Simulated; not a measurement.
# InNd3, PBE: a self-consistent calculation at fixed positions

Program: an electronic-structure code (development build), plane waves with its own PAW datasets. The cell matches entry 2310950 of the Crystallography Open Database, at 0.999 times its volume per atom.

## Input

Lengths are in Å, energies in eV and positions fractional. Keys for the starting density, mixing and convergence are left out.

```yaml
crystal:
  lattice:
    - [4.928179, 0.0, 0.0]
    - [0.0, 4.928179, 0.0]
    - [0.0, 0.0, 4.928179]
  atoms:
    - { symbol: In, position: [0.0, 0.0, 0.0] }
    - { symbol: Nd, position: [0.0, 0.5, 0.5] }
    - { symbol: Nd, position: [0.5, 0.0, 0.5] }
    - { symbol: Nd, position: [0.5, 0.5, 0.0] }
kpoints:
  mp_grid: { grid: [4, 4, 4], shift: [0.5, 0.5, 0.5] }
magnetization:
  spin_polarized: false
scf:
  occupations: { method: fermi_dirac }
  lower_state_search: "off"
hamiltonian:
  pseudopotentials: { kind: paw }
  xc: pbe
basis:
  ecutwfc: 420
```

## Result

- Free energy: -27587.3281 eV per cell, -6896.8320 eV per atom (its zero depends on the PAW datasets)
- Energy extrapolated to zero smearing: -27586.5440 eV per cell
- Valence electrons: 55
- k-points at the start of the run: 4
- Spin: not polarised

Electrons near each atom are the smooth valence density's integral over a sphere (radii in Å: In 1.40, Nd 1.40). The spheres may overlap, only waves up to 11 Å⁻¹ are summed, and the values aren't ionic charges.

| Atom | Electrons |
|---|---|
| In 1 | 11.50 |
| Nd 2 | 11.60 |
| Nd 3 | 11.60 |
| Nd 4 | 11.60 |

Long-wave Fourier components of the smooth valence density, as its integral over the cell times exp(-iG·r), in electrons:

| h k l | d, Å | Re | Im |
|---|---|---|---|
| 0 0 1 | 4.928 | 0.23 | 0.00 |
| 0 1 0 | 4.928 | 0.23 | 0.00 |
| 1 0 0 | 4.928 | 0.23 | 0.00 |
| 0 1 1 | 3.485 | 0.88 | 0.00 |
| 0 1 -1 | 3.485 | 0.88 | 0.00 |
| 1 0 1 | 3.485 | 0.88 | 0.00 |
| 1 0 -1 | 3.485 | 0.88 | 0.00 |
| 1 1 0 | 3.485 | 0.88 | 0.00 |
| 1 -1 0 | 3.485 | 0.88 | 0.00 |
| 1 1 1 | 2.845 | 25.4 | 0.00 |
| 1 1 -1 | 2.845 | 25.4 | 0.00 |
| 1 -1 1 | 2.845 | 25.4 | 0.00 |
| 1 -1 -1 | 2.845 | 25.4 | 0.00 |
| 0 0 2 | 2.464 | 20.8 | 0.00 |

This state isn't known to be the ground state.
